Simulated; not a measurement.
# TaCuN2, r2SCAN with spin-orbit coupling: a self-consistent calculation at fixed positions

Program: an electronic-structure code (development build), plane waves with its own PAW datasets. The cell matches entry 4030363 of the Crystallography Open Database, at 1.012 times its volume per atom.

## Input

Lengths are in Å, energies in eV and positions fractional. Keys for the starting density, mixing and convergence are left out.

```yaml
crystal:
  lattice:
    - [3.148774, 0.0, 0.0]
    - [-1.574387, 2.726922, 0.0]
    - [0.0, -1.817945, 5.836346]
  atoms:
    - { symbol: Ta, position: [0.5, 0.0, 0.5] }
    - { symbol: Cu, position: [0.0, 0.0, 0.0], spin: 1, spin_axis: [0.0, -0.29739, 0.95475] }
    - { symbol: "N", position: [0.119, 0.238, 0.357] }
    - { symbol: "N", position: [0.881, 0.762, 0.643] }
kpoints:
  mp_grid: { grid: [7, 7, 3], shift: [0.0, 0.0, 0.5] }
magnetization:
  noncollinear: true
  spin_orbit: true
scf:
  occupations: { method: fermi_dirac }
hamiltonian:
  pseudopotentials: { kind: paw_fr }
  xc: r2scan
basis:
  ecutwfc: 500
```

## Result

- Free energy: -17320.8967 eV per cell, -4330.2242 eV per atom (its zero depends on the PAW datasets)
- Energy extrapolated to zero smearing: -17320.8966 eV per cell
- Valence electrons: 42
- k-points at the start of the run: 44
- Spin: spinor wavefunctions, with every site's spin moment under 0.01 μB

Electrons near each atom are the smooth valence density's integral over a sphere (radii in Å: Ta 1.40, Cu 1.40, N 1.02). The spheres may overlap, only waves up to 11 Å⁻¹ are summed, and the values aren't ionic charges.

| Atom | Electrons |
|---|---|
| Ta 1 | 12.11 |
| Cu 2 | 18.35 |
| N 3 | 5.24 |
| N 4 | 5.24 |

Long-wave Fourier components of the smooth valence density, as its integral over the cell times exp(-iG·r), in electrons:

| h k l | d, Å | Re | Im |
|---|---|---|---|
| 0 0 1 | 5.836 | 1.32 | 0.00 |
| 0 0 2 | 2.918 | 19.2 | 0.00 |
| 0 1 -1 | 2.694 | 12.9 | 0.00 |
| 1 0 0 | 2.694 | 12.9 | 0.00 |
| 1 -1 0 | 2.694 | 12.9 | 0.00 |
| 0 1 0 | 2.603 | 19.4 | 0.00 |
| 1 0 -1 | 2.603 | 19.4 | 0.00 |
| 1 -1 1 | 2.603 | 19.4 | 0.00 |
| 0 1 -2 | 2.314 | 11.9 | 0.00 |
| 1 0 1 | 2.314 | 11.9 | 0.00 |
| 1 -1 -1 | 2.314 | 11.9 | 0.00 |
| 0 1 1 | 2.151 | 4.03 | 0.00 |
| 1 0 -2 | 2.151 | 4.03 | 0.00 |
| 1 -1 2 | 2.151 | 4.03 | 0.00 |

This state isn't known to be the ground state.
